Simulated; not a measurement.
# V2O8Cs4Na2H, r2SCAN: a self-consistent calculation at fixed positions

Program: an electronic-structure code (development build), plane waves with its own PAW datasets. The cell is a crystal's, with a point defect. It was generated, and needn't be a real material.

## Input

Lengths are in Å, energies in eV and positions fractional. Keys for the starting density, mixing and convergence are left out.

```yaml
crystal:
  lattice:
    - [8.669286, -0.085878, -0.026725]
    - [-0.063874, 6.236507, -0.047904]
    - [-0.314043, -0.044177, 6.260289]
  atoms:
    - { symbol: V, position: [0.246677, 0.253665, 0.295476], spin: 2.0 }
    - { symbol: V, position: [0.763401, 0.755118, 0.710428], spin: 2.0 }
    - { symbol: O, position: [0.446567, 0.251055, 0.289546] }
    - { symbol: O, position: [0.55514, 0.741281, 0.690461] }
    - { symbol: Cs, position: [0.509741, 0.259932, 0.801167] }
    - { symbol: Cs, position: [0.492423, 0.756054, 0.200233] }
    - { symbol: O, position: [0.169849, 0.250682, 0.559201] }
    - { symbol: O, position: [0.81744, 0.753226, 0.45334] }
    - { symbol: Na, position: [0.02391, 0.242565, 0.870515] }
    - { symbol: Na, position: [0.974232, 0.738247, 0.125189] }
    - { symbol: O, position: [0.825886, 0.522612, 0.841967] }
    - { symbol: O, position: [0.171039, 0.025821, 0.146345] }
    - { symbol: O, position: [0.170672, 0.474661, 0.137838] }
    - { symbol: O, position: [0.83839, 0.963441, 0.845042] }
    - { symbol: Cs, position: [0.808701, 0.248046, 0.344979] }
    - { symbol: Cs, position: [0.190368, 0.756087, 0.659408] }
    - { symbol: H, position: [0.193034, 0.019147, 0.020511] }
kpoints:
  mp_grid: { grid: [2, 3, 3], shift: [0.5, 0.5, 0.0] }
magnetization:
  spin_polarized: true
scf:
  occupations: { method: gaussian, width: 0.0318 }
hamiltonian:
  pseudopotentials: { kind: paw }
  xc: r2scan
total_charge: 1
basis:
  ecutwfc: 500
```

## Result

- Free energy: -36140.6571 eV per cell, -2125.9210 eV per atom (its zero depends on the PAW datasets)
- Energy extrapolated to zero smearing: -36140.6571 eV per cell
- Valence electrons: 128
- k-points at the start of the run: 9
- Spin: collinear, with every site's spin moment under 0.01 μB

Electrons near each atom are the smooth valence density's integral over a sphere (radii in Å: V 1.40, O 0.95, Cs 1.40, Na 1.40, H 0.66). The spheres may overlap, only waves up to 11 Å⁻¹ are summed, and the values aren't ionic charges.

| Atom | Electrons |
|---|---|
| V 1 | 13.85 |
| V 2 | 14.70 |
| O 3 | 5.63 |
| O 4 | 5.63 |
| Cs 5 | 6.67 |
| Cs 6 | 6.67 |
| O 7 | 5.60 |
| O 8 | 5.70 |
| Na 9 | 8.32 |
| Na 10 | 8.27 |
| O 11 | 5.66 |
| O 12 | 6.08 |
| O 13 | 5.60 |
| O 14 | 5.77 |
| Cs 15 | 6.66 |
| Cs 16 | 6.66 |
| H 17 | 1.53 |

Long-wave Fourier components of the smooth valence density, as its integral over the cell times exp(-iG·r), in electrons:

| h k l | d, Å | Re | Im |
|---|---|---|---|
| 1 0 0 | 8.656 | 14.1 | -0.18 |
| 0 0 1 | 6.259 | 2.09 | 1.31 |
| 0 1 0 | 6.235 | 0.30 | 0.36 |
| 1 0 -1 | 5.205 | 36.0 | -3.39 |
| 1 -1 0 | 5.110 | 30.2 | -0.95 |
| 1 1 0 | 5.010 | -28.3 | -0.25 |
| 1 0 1 | 4.948 | -16.6 | 0.15 |
| 0 1 -1 | 4.451 | 17.2 | -0.45 |
| 0 1 1 | 4.384 | -17.0 | -0.19 |
| 2 0 0 | 4.328 | -12.6 | 0.63 |
| 1 1 -1 | 3.996 | -0.64 | -0.75 |
| 1 -1 -1 | 3.996 | 0.08 | -3.55 |
| 1 -1 1 | 3.922 | -14.1 | 0.29 |
| 1 1 1 | 3.831 | 14.8 | 1.27 |

This state isn't known to be the ground state.
